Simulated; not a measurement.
# W4Hf2, PBE: a self-consistent calculation at fixed positions

Program: an electronic-structure code (development build), plane waves with its own PAW datasets. The cell is strained, with displaced atoms. It was generated, and needn't be a real material.

## Input

Lengths are in Å, energies in eV and positions fractional. Keys for the starting density, mixing and convergence are left out.

```yaml
crystal:
  lattice:
    - [0.029246, 3.820461, 3.803611]
    - [3.711468, 0.046989, 3.785868]
    - [3.893388, 3.984638, -0.13493]
  atoms:
    - { symbol: W, position: [0.630722, 0.618385, 0.626244] }
    - { symbol: W, position: [0.107849, 0.632944, 0.610682] }
    - { symbol: W, position: [0.628479, 0.590319, 0.138124] }
    - { symbol: W, position: [0.627219, 0.102665, 0.628474] }
    - { symbol: Hf, position: [0.997622, 0.000196, 0.999259] }
    - { symbol: Hf, position: [0.243489, 0.254592, 0.254357] }
kpoints:
  mp_grid: { grid: [4, 4, 4], shift: [0.0, 0.5, 0.0] }
magnetization:
  spin_polarized: false
scf:
  occupations: { method: fermi_dirac }
  lower_state_search: "off"
hamiltonian:
  pseudopotentials: { kind: paw }
  xc: pbe
basis:
  ecutwfc: 420
```

## Result

- Free energy: -72982.3351 eV per cell, -12163.7225 eV per atom (its zero depends on the PAW datasets)
- Energy extrapolated to zero smearing: -72982.2846 eV per cell
- Valence electrons: 108
- k-points at the start of the run: 32
- Spin: not polarised

Electrons near each atom are the smooth valence density's integral over a sphere (radii in Å: W 1.40, Hf 1.40). The spheres may overlap, only waves up to 11 Å⁻¹ are summed, and the values aren't ionic charges.

| Atom | Electrons |
|---|---|
| W 1 | 12.65 |
| W 2 | 12.68 |
| W 3 | 12.52 |
| W 4 | 12.69 |
| Hf 5 | 23.88 |
| Hf 6 | 23.88 |

Long-wave Fourier components of the smooth valence density, as its integral over the cell times exp(-iG·r), in electrons:

| h k l | d, Å | Re | Im |
|---|---|---|---|
| 0 0 1 | 4.622 | 5.01 | -7.63 |
| 1 1 1 | 4.412 | 9.86 | 4.58 |
| 1 0 0 | 4.368 | 8.84 | -5.04 |
| 0 1 0 | 4.337 | 5.75 | -7.34 |
| 1 0 1 | 3.873 | -1.64 | -0.10 |
| 1 1 0 | 3.859 | 0.15 | 0.12 |
| 0 1 1 | 3.781 | -1.64 | 1.05 |
| 1 1 2 | 2.782 | 32.7 | 1.71 |
| 0 1 -1 | 2.774 | 33.2 | -3.80 |
| 1 0 -1 | 2.755 | 32.7 | 0.57 |
| 2 1 1 | 2.695 | 32.3 | 0.74 |
| 1 2 1 | 2.650 | 31.5 | 0.45 |
| 1 -1 0 | 2.635 | 31.5 | -0.61 |
| 1 0 2 | 2.394 | 24.6 | 20.3 |

This state isn't known to be the ground state.
